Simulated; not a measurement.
# Sn2S4, a composed functional: a self-consistent calculation at fixed positions

Program: an electronic-structure code (development build), plane waves with its own PAW datasets. The cell is a known structure type with other elements put in, then strained and with its atoms displaced. It was generated, and needn't be a real material.

## Input

Lengths are in Å, energies in eV and positions fractional. Keys for the starting density, mixing and convergence are left out.

```yaml
crystal:
  lattice:
    - [3.51027, -0.001929, -0.02337]
    - [-1.756806, 2.945081, -0.00293]
    - [-0.125151, -0.090376, 18.731792]
  atoms:
    - { symbol: Sn, position: [0.628252, 0.305025, 0.256268] }
    - { symbol: Sn, position: [0.378096, 0.675579, 0.731871] }
    - { symbol: S, position: [0.018999, 0.03035, 0.171325] }
    - { symbol: S, position: [0.003906, 0.988335, 0.334663] }
    - { symbol: S, position: [0.963779, 0.990514, 0.66083] }
    - { symbol: S, position: [0.916239, 0.972893, 0.836842] }
kpoints:
  mp_grid: { grid: [4, 4, 1], shift: [0, 0, 0] }
magnetization:
  spin_polarized: false
scf:
  occupations: { method: fermi_dirac }
hamiltonian:
  pseudopotentials: { kind: paw }
  xc: { preset: r2scan0, exx: 0.397 }
basis:
  ecutwfc: 500
```

## Result

The hybrid ran on the mesh above. Its free energy and density were then corrected to a 6×6×1 mesh, by adding the change that an r2SCAN run showed between the two meshes.

- Free energy: -15697.5557 eV per cell, -2616.2593 eV per atom (its zero depends on the PAW datasets)
- Valence electrons: 52
- k-points at the start of the run: 10
- Spin: not polarised

Electrons near each atom are the smooth valence density's integral over a sphere (radii in Å: Sn 1.40, S 1.32). The spheres may overlap, only waves up to 11 Å⁻¹ are summed, and the values aren't ionic charges.

| Atom | Electrons |
|---|---|
| Sn 1 | 12.38 |
| Sn 2 | 12.39 |
| S 3 | 5.38 |
| S 4 | 5.48 |
| S 5 | 5.61 |
| S 6 | 5.14 |

Long-wave Fourier components of the smooth valence density, as its integral over the cell times exp(-iG·r), in electrons:

| h k l | d, Å | Re | Im |
|---|---|---|---|
| 0 0 1 | 18.730 | -2.31 | -0.30 |
| 0 0 2 | 9.365 | -36.1 | -1.66 |
| 0 0 3 | 6.243 | 5.22 | 1.76 |
| 0 0 4 | 4.683 | 11.2 | 3.06 |
| 0 0 5 | 3.746 | -5.95 | -2.00 |
| 0 0 6 | 3.122 | -3.50 | -3.59 |
| 1 -1 0 | 3.017 | 4.53 | 1.79 |
| 1 0 0 | 3.013 | -1.09 | 1.83 |
| 1 0 -1 | 2.983 | -8.88 | 1.34 |
| 1 -1 -1 | 2.981 | 16.3 | -1.02 |
| 1 -1 1 | 2.975 | -16.0 | 0.75 |
| 1 0 1 | 2.967 | 9.87 | -0.04 |
| 0 1 0 | 2.944 | 3.92 | -0.10 |
| 0 1 -1 | 2.913 | 15.5 | 0.27 |

This state isn't known to be the ground state.
